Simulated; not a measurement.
# Nb2P2S2, BLYP: a self-consistent calculation at fixed positions

Program: an electronic-structure code (development build), plane waves with its own PAW datasets. The cell matches entry 4343765 of the Crystallography Open Database, at 0.998 times its volume per atom.

## Input

Lengths are in Å, energies in eV and positions fractional. Keys for the starting density, mixing and convergence are left out.

```yaml
crystal:
  lattice:
    - [0.0, 0.0, 4.722144]
    - [3.435922, 0.0, 0.0]
    - [1.717961, 5.936409, -2.361072]
  atoms:
    - { symbol: Nb, position: [0.6232, 0.8768, 0.2464] }
    - { symbol: Nb, position: [0.3768, 0.1232, 0.7536] }
    - { symbol: P, position: [0.235, 0.5, 0.0] }
    - { symbol: P, position: [0.765, 0.5, 0.0] }
    - { symbol: S, position: [0.212, 0.788, 0.424] }
    - { symbol: S, position: [0.788, 0.212, 0.576] }
kpoints:
  mp_grid: { grid: [4, 5, 3], shift: [0.0, 0.0, 0.5] }
magnetization:
  spin_polarized: false
scf:
  occupations: { method: fermi_dirac }
  lower_state_search: "off"
hamiltonian:
  pseudopotentials: { kind: paw }
  xc: blyp
total_charge: 1
basis:
  ecutwfc: 420
```

## Result

- Free energy: -12480.9448 eV per cell, -2080.1575 eV per atom (its zero depends on the PAW datasets)
- Energy extrapolated to zero smearing: -12480.9125 eV per cell
- Valence electrons: 47
- k-points at the start of the run: 31
- Spin: not polarised

Electrons near each atom are the smooth valence density's integral over a sphere (radii in Å: Nb 1.40, P 1.39, S 1.32). The spheres may overlap, only waves up to 11 Å⁻¹ are summed, and the values aren't ionic charges.

| Atom | Electrons |
|---|---|
| Nb 1 | 11.31 |
| Nb 2 | 11.31 |
| P 3 | 4.85 |
| P 4 | 4.85 |
| S 5 | 5.38 |
| S 6 | 5.38 |

Long-wave Fourier components of the smooth valence density, as its integral over the cell times exp(-iG·r), in electrons:

| h k l | d, Å | Re | Im |
|---|---|---|---|
| 0 0 1 | 5.936 | -0.47 | 0.00 |
| 1 0 0 | 4.388 | -10.8 | 0.00 |
| 1 0 -1 | 4.388 | -10.8 | 0.00 |
| 0 1 0 | 3.300 | 7.78 | 0.00 |
| 0 1 1 | 3.300 | 7.78 | 0.00 |
| 1 0 1 | 3.033 | 5.97 | 0.00 |
| 1 0 -2 | 3.033 | 5.97 | 0.00 |
| 0 0 2 | 2.968 | -6.78 | 0.00 |
| 1 1 0 | 2.778 | -8.00 | 0.00 |
| 1 -1 -1 | 2.778 | -8.00 | 0.00 |
| 0 1 2 | 2.595 | -12.6 | 0.00 |
| 0 1 -1 | 2.595 | -12.6 | 0.00 |
| 1 1 1 | 2.516 | -3.70 | 0.00 |
| 1 1 -1 | 2.516 | -3.70 | 0.00 |

This state isn't known to be the ground state.
